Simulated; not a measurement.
# FeF5Rb2Na, ωPBEh: a self-consistent calculation at fixed positions

Program: an electronic-structure code (development build), plane waves with its own PAW datasets. The cell is a crystal's, with a point defect. It was generated, and needn't be a real material.

## Input

Lengths are in Å, energies in eV and positions fractional. Keys for the starting density, mixing and convergence are left out.

```yaml
crystal:
  lattice:
    - [0.022427, 4.470797, 4.507581]
    - [4.340858, 0.119701, 4.410307]
    - [4.327997, 4.360662, 0.132562]
  atoms:
    - { symbol: Fe, position: [0.00863, 0.993559, 0.993766] }
    - { symbol: F, position: [0.770733, 0.219531, 0.234379] }
    - { symbol: F, position: [0.216367, 0.778063, 0.236697] }
    - { symbol: F, position: [0.766062, 0.231001, 0.762001] }
    - { symbol: F, position: [0.209921, 0.23741, 0.789881] }
    - { symbol: F, position: [0.808251, 0.74561, 0.229248] }
    - { symbol: Rb, position: [0.217794, 0.271378, 0.261406] }
    - { symbol: Rb, position: [0.733248, 0.791665, 0.722637] }
    - { symbol: Na, position: [0.503668, 0.475739, 0.511577] }
kpoints:
  mp_grid: { grid: [2, 2, 2], shift: [0, 0, 0] }
magnetization:
  spin_polarized: false
scf:
  occupations: { method: gaussian, width: 0.2128 }
hamiltonian:
  pseudopotentials: { kind: paw }
  xc: wpbeh
total_charge: -2
basis:
  ecutwfc: 420
```

## Result

The hybrid ran on the mesh above. Its free energy and density were then corrected to a 4×4×4 mesh, by adding the change that a PBE run showed between the two meshes.

- Free energy: -16541.4603 eV per cell, -1837.9400 eV per atom (its zero depends on the PAW datasets)
- Valence electrons: 80
- k-points at the start of the run: 8
- Spin: not polarised

Electrons near each atom are the smooth valence density's integral over a sphere (radii in Å: Fe 1.40, F 0.96, Rb 1.40, Na 1.40). The spheres may overlap, only waves up to 11 Å⁻¹ are summed, and the values aren't ionic charges.

| Atom | Electrons |
|---|---|
| Fe 1 | 16.01 |
| F 2 | 6.77 |
| F 3 | 6.76 |
| F 4 | 6.75 |
| F 5 | 6.77 |
| F 6 | 6.77 |
| Rb 7 | 7.51 |
| Rb 8 | 7.51 |
| Na 9 | 8.40 |

Long-wave Fourier components of the smooth valence density, as its integral over the cell times exp(-iG·r), in electrons:

| h k l | d, Å | Re | Im |
|---|---|---|---|
| 1 1 1 | 5.135 | 10.5 | -6.31 |
| 1 0 0 | 5.100 | 13.7 | 5.58 |
| 0 1 0 | 4.952 | 10.6 | -6.89 |
| 0 0 1 | 4.933 | 8.71 | -5.27 |
| 1 1 0 | 4.388 | 16.4 | 2.05 |
| 1 0 1 | 4.351 | 16.2 | -5.76 |
| 0 1 1 | 4.323 | 27.9 | 1.27 |
| 2 1 1 | 3.174 | 12.0 | 1.73 |
| 1 2 1 | 3.092 | 21.3 | -1.18 |
| 1 1 2 | 3.070 | 21.2 | -2.02 |
| 1 0 -1 | 3.067 | 22.2 | 1.88 |
| 1 -1 0 | 3.064 | 20.6 | 0.28 |
| 0 1 -1 | 3.012 | 9.98 | -0.91 |
| 2 2 1 | 2.686 | 2.65 | -5.71 |

This state isn't known to be the ground state.
